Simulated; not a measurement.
# NCH3, PBE: a self-consistent calculation at fixed positions

Program: an electronic-structure code (development build), plane waves with its own PAW datasets. The system is an isolated atom, molecule or cluster in a periodic box.

## Input

Lengths are in Å, energies in eV and positions fractional. Keys for the starting density, mixing and convergence are left out.

```yaml
crystal:
  lattice:
    - [13.56773, 0.0, 0.0]
    - [0.0, 11.958017, 0.0]
    - [0.0, 0.0, 13.829498]
  atoms:
    - { symbol: "N", position: [0.564574769, 0.513368286, 0.519726839] }
    - { symbol: C, position: [0.473729908, 0.501661396, 0.486223997] }
    - { symbol: H, position: [0.580445742, 0.488125717, 0.588387148] }
    - { symbol: H, position: [0.461150019, 0.523967976, 0.411612852] }
    - { symbol: H, position: [0.419554258, 0.476032024, 0.534031477] }
kpoints:
  mp_grid: { grid: [1, 1, 1], shift: [0.0, 0.0, 0.0] }
magnetization:
  spin_polarized: false
scf:
  occupations: { method: fermi_dirac }
  lower_state_search: "off"
hamiltonian:
  pseudopotentials: { kind: paw }
  xc: pbe
basis:
  ecutwfc: 420
```

## Result

- Free energy: -681.9372 eV per cell, -136.3874 eV per atom (its zero depends on the PAW datasets)
- Energy extrapolated to zero smearing: -681.9372 eV per cell
- Valence electrons: 12
- k-points at the start of the run: 1
- Spin: not polarised

Electrons near each atom are the smooth valence density's integral over a sphere (radii in Å: N 1.02, C 1.06, H 0.66). The spheres may overlap, only waves up to 11 Å⁻¹ are summed, and the values aren't ionic charges.

| Atom | Electrons |
|---|---|
| N 1 | 5.26 |
| C 2 | 4.67 |
| H 3 | 0.96 |
| H 4 | 0.88 |
| H 5 | 0.95 |

Long-wave Fourier components of the smooth valence density, as its integral over the cell times exp(-iG·r), in electrons:

| h k l | d, Å | Re | Im |
|---|---|---|---|
| 0 0 1 | 13.829 | -11.4 | 0.41 |
| 1 0 0 | 13.568 | -11.0 | 1.20 |
| 0 1 0 | 11.958 | -11.6 | 0.44 |
| 1 0 1 | 9.685 | 9.93 | -1.46 |
| 1 0 -1 | 9.685 | 10.9 | -0.83 |
| 0 1 1 | 9.046 | 11.1 | -0.82 |
| 0 1 -1 | 9.046 | 10.9 | -0.01 |
| 1 1 0 | 8.971 | 10.4 | -1.56 |
| 1 -1 0 | 8.971 | 10.8 | -0.76 |
| 1 1 1 | 7.526 | -9.45 | 1.76 |
| 1 1 -1 | 7.526 | -10.3 | 1.22 |
| 1 -1 1 | 7.526 | -9.70 | 1.07 |
| 1 -1 -1 | 7.526 | -10.8 | 0.39 |
| 0 0 2 | 6.915 | 9.82 | -0.79 |

This state isn't known to be the ground state.
